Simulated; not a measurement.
# CuI, HSE06: a self-consistent calculation at fixed positions

Program: an electronic-structure code (development build), plane waves with its own PAW datasets. The cell matches entry 1541523 of the Crystallography Open Database, at 1.037 times its volume per atom.

## Input

Lengths are in Å, energies in eV and positions fractional. Keys for the starting density, mixing and convergence are left out.

```yaml
crystal:
  lattice:
    - [0.0, 3.052565, 3.052565]
    - [3.052565, 0.0, 3.052565]
    - [3.052565, 3.052565, 0.0]
  atoms:
    - { symbol: Cu, position: [0.0, 0.0, 0.0], spin: 1.0 }
    - { symbol: I, position: [0.25, 0.25, 0.25] }
kpoints:
  mp_grid: { grid: [3, 3, 3], shift: [0, 0, 0] }
magnetization:
  spin_polarized: true
scf:
  occupations: { method: gaussian, width: 0.0512 }
hamiltonian:
  pseudopotentials: { kind: paw }
  xc: hse06
basis:
  ecutwfc: 420
```

## Result

The hybrid ran on the mesh above. Its free energy and density were then corrected to a 5×5×5 mesh, by adding the change that a PBE run showed between the two meshes.

- Free energy: -14142.4712 eV per cell, -7071.2356 eV per atom (its zero depends on the PAW datasets)
- Valence electrons: 36
- k-points at the start of the run: 4
- Spin: collinear, with every site's spin moment under 0.01 μB

Electrons near each atom are the smooth valence density's integral over a sphere (radii in Å: Cu 1.40, I 1.40). The spheres may overlap, only waves up to 11 Å⁻¹ are summed, and the values aren't ionic charges.

| Atom | Electrons |
|---|---|
| Cu 1 | 18.36 |
| I 2 | 15.23 |

Long-wave Fourier components of the smooth valence density, as its integral over the cell times exp(-iG·r), in electrons:

| h k l | d, Å | Re | Im |
|---|---|---|---|
| 0 1 0 | 3.525 | 15.6 | -11.4 |
| 1 0 0 | 3.525 | 15.6 | -11.4 |
| 0 0 1 | 3.525 | 15.6 | -11.4 |
| 1 1 1 | 3.525 | 15.6 | 11.4 |
| 0 1 1 | 3.053 | 4.49 | 0.00 |
| 1 0 1 | 3.053 | 4.49 | 0.00 |
| 1 1 0 | 3.053 | 4.49 | 0.00 |
| 0 1 -1 | 2.159 | 19.3 | 0.00 |
| 1 0 -1 | 2.159 | 19.3 | 0.00 |
| 1 1 2 | 2.159 | 19.3 | 0.00 |
| 1 2 1 | 2.159 | 19.3 | 0.00 |
| 1 -1 0 | 2.159 | 19.3 | 0.00 |
| 2 1 1 | 2.159 | 19.3 | 0.00 |
| 0 2 1 | 1.841 | 10.7 | 5.76 |

This state isn't known to be the ground state.
